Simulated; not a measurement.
# Pr2Te8K2, PBE: a self-consistent calculation at fixed positions

Program: an electronic-structure code (development build), plane waves with its own PAW datasets. The cell is a slab in vacuum. It was generated, and needn't be a real material.

## Input

Lengths are in Å, energies in eV and positions fractional. Keys for the starting density, mixing and convergence are left out.

```yaml
crystal:
  lattice:
    - [6.811933, 0.0, 0.0]
    - [0.055599, 8.797639, 0.0]
    - [0.0, 0.0, 19.907237]
  atoms:
    - { symbol: Pr, position: [0.268472, 0.494207, 0.25956] }
    - { symbol: Pr, position: [0.747745, 0.502749, 0.092714] }
    - { symbol: Te, position: [0.111308, 0.276229, 0.036676] }
    - { symbol: Te, position: [0.629145, 0.289022, 0.309151] }
    - { symbol: Te, position: [0.403401, 0.284445, 0.143453] }
    - { symbol: Te, position: [0.90988, 0.286626, 0.213179] }
    - { symbol: Te, position: [0.408623, 0.71761, 0.0371] }
    - { symbol: Te, position: [0.904624, 0.701736, 0.315616] }
    - { symbol: Te, position: [0.125249, 0.714794, 0.139251] }
    - { symbol: Te, position: [0.651739, 0.709499, 0.205949] }
    - { symbol: K, position: [0.295412, 0.997556, 0.258784] }
    - { symbol: K, position: [0.753377, 0.005686, 0.081211] }
kpoints:
  mp_grid: { grid: [3, 2, 1], shift: [0.0, 0.5, 0.0] }
magnetization:
  spin_polarized: false
scf:
  occupations: { method: fermi_dirac }
  lower_state_search: "off"
hamiltonian:
  pseudopotentials: { kind: paw }
  xc: pbe
basis:
  ecutwfc: 420
```

## Result

- Free energy: -72791.3259 eV per cell, -6065.9438 eV per atom (its zero depends on the PAW datasets)
- Energy extrapolated to zero smearing: -72790.7788 eV per cell
- Valence electrons: 172
- k-points at the start of the run: 3
- Spin: not polarised

Electrons near each atom are the smooth valence density's integral over a sphere (radii in Å: Pr 1.40, Te 1.40, K 1.40). The spheres may overlap, only waves up to 11 Å⁻¹ are summed, and the values aren't ionic charges.

| Atom | Electrons |
|---|---|
| Pr 1 | 10.38 |
| Pr 2 | 10.40 |
| Te 3 | 14.04 |
| Te 4 | 14.12 |
| Te 5 | 14.10 |
| Te 6 | 14.13 |
| Te 7 | 14.09 |
| Te 8 | 14.07 |
| Te 9 | 14.09 |
| Te 10 | 14.13 |
| K 11 | 7.81 |
| K 12 | 7.81 |

Long-wave Fourier components of the smooth valence density, as its integral over the cell times exp(-iG·r), in electrons:

| h k l | d, Å | Re | Im |
|---|---|---|---|
| 0 0 1 | 19.907 | 63.5 | -124 |
| 0 0 2 | 9.954 | -37.9 | -52.2 |
| 0 1 0 | 8.798 | -33.8 | -0.84 |
| 0 1 1 | 8.047 | -11.4 | 26.0 |
| 0 1 -1 | 8.047 | -8.91 | -25.5 |
| 1 0 0 | 6.812 | -0.30 | 2.86 |
| 0 0 3 | 6.636 | 4.59 | 0.07 |
| 0 1 2 | 6.592 | 11.2 | 11.4 |
| 0 1 -2 | 6.592 | 10.1 | -6.58 |
| 1 0 1 | 6.445 | 7.19 | -14.1 |
| 1 0 -1 | 6.445 | -11.7 | -13.5 |
| 1 0 2 | 5.622 | -11.5 | -12.6 |
| 1 0 -2 | 5.622 | 9.22 | -17.6 |
| 1 1 0 | 5.403 | -2.51 | -2.34 |

This state isn't known to be the ground state.
